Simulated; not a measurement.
# Mo, PBE: a self-consistent calculation at fixed positions

Program: an electronic-structure code (development build), plane waves with its own PAW datasets. The system is an isolated atom, molecule or cluster in a periodic box.

## Input

Lengths are in Å, energies in eV and positions fractional. Keys for the starting density, mixing and convergence are left out.

```yaml
crystal:
  lattice:
    - [8.493797, 0.0, 0.0]
    - [0.0, 10.581476, 0.0]
    - [0.0, 0.0, 9.498573]
  atoms:
    - { symbol: Mo, position: [0.223838, 0.913107, 0.169236] }
kpoints:
  mp_grid: { grid: [1, 1, 1], shift: [0.0, 0.0, 0.0] }
magnetization:
  spin_polarized: false
scf:
  occupations: { method: fermi_dirac }
  lower_state_search: "off"
hamiltonian:
  pseudopotentials: { kind: paw }
  xc: pbe
basis:
  ecutwfc: 420
```

## Result

- Free energy: -4946.0013 eV per cell, -4946.0013 eV per atom (its zero depends on the PAW datasets)
- Energy extrapolated to zero smearing: -4945.5898 eV per cell
- Valence electrons: 14
- k-points at the start of the run: 1
- Spin: not polarised

Electrons near each atom are the smooth valence density's integral over a sphere (radii in Å: Mo 1.40). The spheres may overlap, only waves up to 11 Å⁻¹ are summed, and the values aren't ionic charges.

| Atom | Electrons |
|---|---|
| Mo 1 | 12.07 |

Long-wave Fourier components of the smooth valence density, as its integral over the cell times exp(-iG·r), in electrons:

| h k l | d, Å | Re | Im |
|---|---|---|---|
| 0 1 0 | 10.582 | 11.2 | 6.84 |
| 0 0 1 | 9.499 | 6.30 | -11.3 |
| 1 0 0 | 8.494 | 2.08 | -12.6 |
| 0 1 1 | 7.069 | 10.7 | -6.06 |
| 0 1 -1 | 7.069 | -0.47 | 12.2 |
| 1 1 0 | 6.624 | 7.85 | -9.13 |
| 1 -1 0 | 6.624 | -4.49 | -11.2 |
| 1 0 1 | 6.332 | -9.30 | -7.39 |
| 1 0 -1 | 6.332 | 11.2 | -4.00 |
| 1 1 1 | 5.433 | -3.90 | -10.6 |
| 1 1 -1 | 5.433 | 11.0 | 2.27 |
| 1 -1 1 | 5.433 | -11.2 | -1.42 |
| 1 -1 -1 | 5.433 | 7.11 | -8.76 |
| 0 2 0 | 5.291 | 5.15 | 9.92 |

This state isn't known to be the ground state.
